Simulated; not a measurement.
# Ti4Ir4, LDA: a self-consistent calculation at fixed positions

Program: an electronic-structure code (development build), plane waves with its own PAW datasets. The cell matches entry 1537695 of the Crystallography Open Database, at 1.036 times its volume per atom.

## Input

Lengths are in Å, energies in eV and positions fractional. Keys for the starting density, mixing and convergence are left out.

```yaml
crystal:
  lattice:
    - [8.43916377, 0.0, 0.0]
    - [0.0, 4.21958188, 0.0]
    - [0.0, 0.0, 3.54045355]
  atoms:
    - { symbol: Ti, position: [0.0, 0.5, 0.5] }
    - { symbol: Ti, position: [0.5, 0.5, 0.5] }
    - { symbol: Ti, position: [0.25, 0.0, 0.5] }
    - { symbol: Ti, position: [0.75, 0.0, 0.5] }
    - { symbol: Ir, position: [0.0, 0.0, 0.0] }
    - { symbol: Ir, position: [0.5, 0.0, 0.0] }
    - { symbol: Ir, position: [0.25, 0.5, 0.0] }
    - { symbol: Ir, position: [0.75, 0.5, 0.0] }
kpoints:
  mp_grid: { grid: [2, 4, 5], shift: [0.0, 0.5, 0.5] }
magnetization:
  spin_polarized: false
scf:
  occupations: { method: fermi_dirac }
hamiltonian:
  pseudopotentials: { kind: paw }
  xc: lda
basis:
  ecutwfc: 420
```

## Result

- Free energy: -56461.0245 eV per cell, -7057.6281 eV per atom (its zero depends on the PAW datasets)
- Energy extrapolated to zero smearing: -56460.8722 eV per cell
- Valence electrons: 116
- k-points at the start of the run: 12
- Spin: not polarised

Electrons near each atom are the smooth valence density's integral over a sphere (radii in Å: Ti 1.40, Ir 1.40). The spheres may overlap, only waves up to 11 Å⁻¹ are summed, and the values aren't ionic charges.

| Atom | Electrons |
|---|---|
| Ti 1 | 11.05 |
| Ti 2 | 11.05 |
| Ti 3 | 11.05 |
| Ti 4 | 11.05 |
| Ir 5 | 16.00 |
| Ir 6 | 16.00 |
| Ir 7 | 16.00 |
| Ir 8 | 16.00 |

Long-wave Fourier components of the smooth valence density, as its integral over the cell times exp(-iG·r), in electrons:

| h k l | d, Å | Re | Im |
|---|---|---|---|
| 0 0 1 | 3.541 | 13.0 | 0.00 |
| 2 1 0 | 2.984 | 10.6 | 0.00 |
| 2 -1 0 | 2.984 | 10.6 | 0.00 |
| 2 1 1 | 2.281 | 50.4 | 0.00 |
| 2 1 -1 | 2.281 | 50.4 | 0.00 |
| 2 -1 1 | 2.281 | 50.4 | 0.00 |
| 2 -1 -1 | 2.281 | 50.4 | 0.00 |
| 4 0 0 | 2.110 | 45.3 | 0.00 |
| 0 2 0 | 2.110 | 45.3 | 0.00 |
| 4 0 1 | 1.812 | 1.78 | 0.00 |
| 4 0 -1 | 1.812 | 1.78 | 0.00 |
| 0 2 1 | 1.812 | 1.78 | 0.00 |
| 0 2 -1 | 1.812 | 1.78 | 0.00 |
| 0 0 2 | 1.770 | 33.4 | 0.00 |

This state isn't known to be the ground state.
